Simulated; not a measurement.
# Ca2Zr2O6, a composed functional: a self-consistent calculation at fixed positions

Program: an electronic-structure code (development build), plane waves with its own PAW datasets. The cell is strained, with displaced atoms. It was generated, and needn't be a real material.

## Input

Lengths are in Å, energies in eV and positions fractional. Keys for the starting density, mixing and convergence are left out.

```yaml
crystal:
  lattice:
    - [8.043106, -0.022795, 0.035016]
    - [-0.011397, 4.10702, -0.014452]
    - [0.017508, -0.014452, 4.125308]
  atoms:
    - { symbol: Ca, position: [0.98774, 0.017047, 0.995781] }
    - { symbol: Ca, position: [0.499133, 0.982182, 0.989921] }
    - { symbol: Zr, position: [0.247931, 0.489284, 0.52232] }
    - { symbol: Zr, position: [0.745785, 0.499362, 0.496482] }
    - { symbol: O, position: [0.241764, 0.494138, 0.991143] }
    - { symbol: O, position: [0.746517, 0.516423, 0.010705] }
    - { symbol: O, position: [0.989447, 0.489947, 0.518281] }
    - { symbol: O, position: [0.496312, 0.496192, 0.50929] }
    - { symbol: O, position: [0.265726, 0.973174, 0.485404] }
    - { symbol: O, position: [0.758455, 0.984982, 0.463375] }
kpoints:
  mp_grid: { grid: [3, 5, 4], shift: [0.5, 0.5, 0.0] }
magnetization:
  spin_polarized: false
scf:
  occupations: { method: fermi_dirac, width: 0.028 }
  lower_state_search: "off"
hamiltonian:
  pseudopotentials: { kind: paw }
  xc: { exchange: r2scan, correlation: pbesol }
basis:
  ecutwfc: 500
```

## Result

- Free energy: -15492.2298 eV per cell, -1549.2230 eV per atom (its zero depends on the PAW datasets)
- Energy extrapolated to zero smearing: -15492.2298 eV per cell
- Valence electrons: 80
- k-points at the start of the run: 31
- Spin: not polarised

Electrons near each atom are the smooth valence density's integral over a sphere (radii in Å: Ca 1.40, Zr 1.40, O 0.95). The spheres may overlap, only waves up to 11 Å⁻¹ are summed, and the values aren't ionic charges.

| Atom | Electrons |
|---|---|
| Ca 1 | 8.22 |
| Ca 2 | 8.22 |
| Zr 3 | 10.72 |
| Zr 4 | 10.79 |
| O 5 | 5.81 |
| O 6 | 5.81 |
| O 7 | 5.83 |
| O 8 | 5.85 |
| O 9 | 5.80 |
| O 10 | 5.81 |

Long-wave Fourier components of the smooth valence density, as the integral over the cell of the density times exp(-iG·r), in electrons:

| h k l | d, Å | Re | Im |
|---|---|---|---|
| 1 0 0 | 8.043 | -0.27 | 0.91 |
| 0 0 1 | 4.125 | -12.3 | 0.69 |
| 0 1 0 | 4.107 | -12.6 | 0.78 |
| 2 0 0 | 4.021 | -12.3 | 2.32 |
| 1 0 1 | 3.683 | 2.99 | 0.35 |
| 1 -1 0 | 3.666 | 0.43 | 2.00 |
| 1 0 -1 | 3.658 | -1.94 | 0.19 |
| 1 1 0 | 3.649 | -1.01 | -1.41 |
| 0 1 -1 | 2.921 | 13.0 | 2.33 |
| 0 1 1 | 2.900 | 13.4 | -2.43 |
| 2 0 1 | 2.892 | 12.9 | 0.60 |
| 2 -1 0 | 2.881 | 13.1 | 3.98 |
| 2 0 -1 | 2.867 | 12.5 | -3.54 |
| 2 1 0 | 2.865 | 12.8 | 1.12 |

This state isn't known to be the ground state.
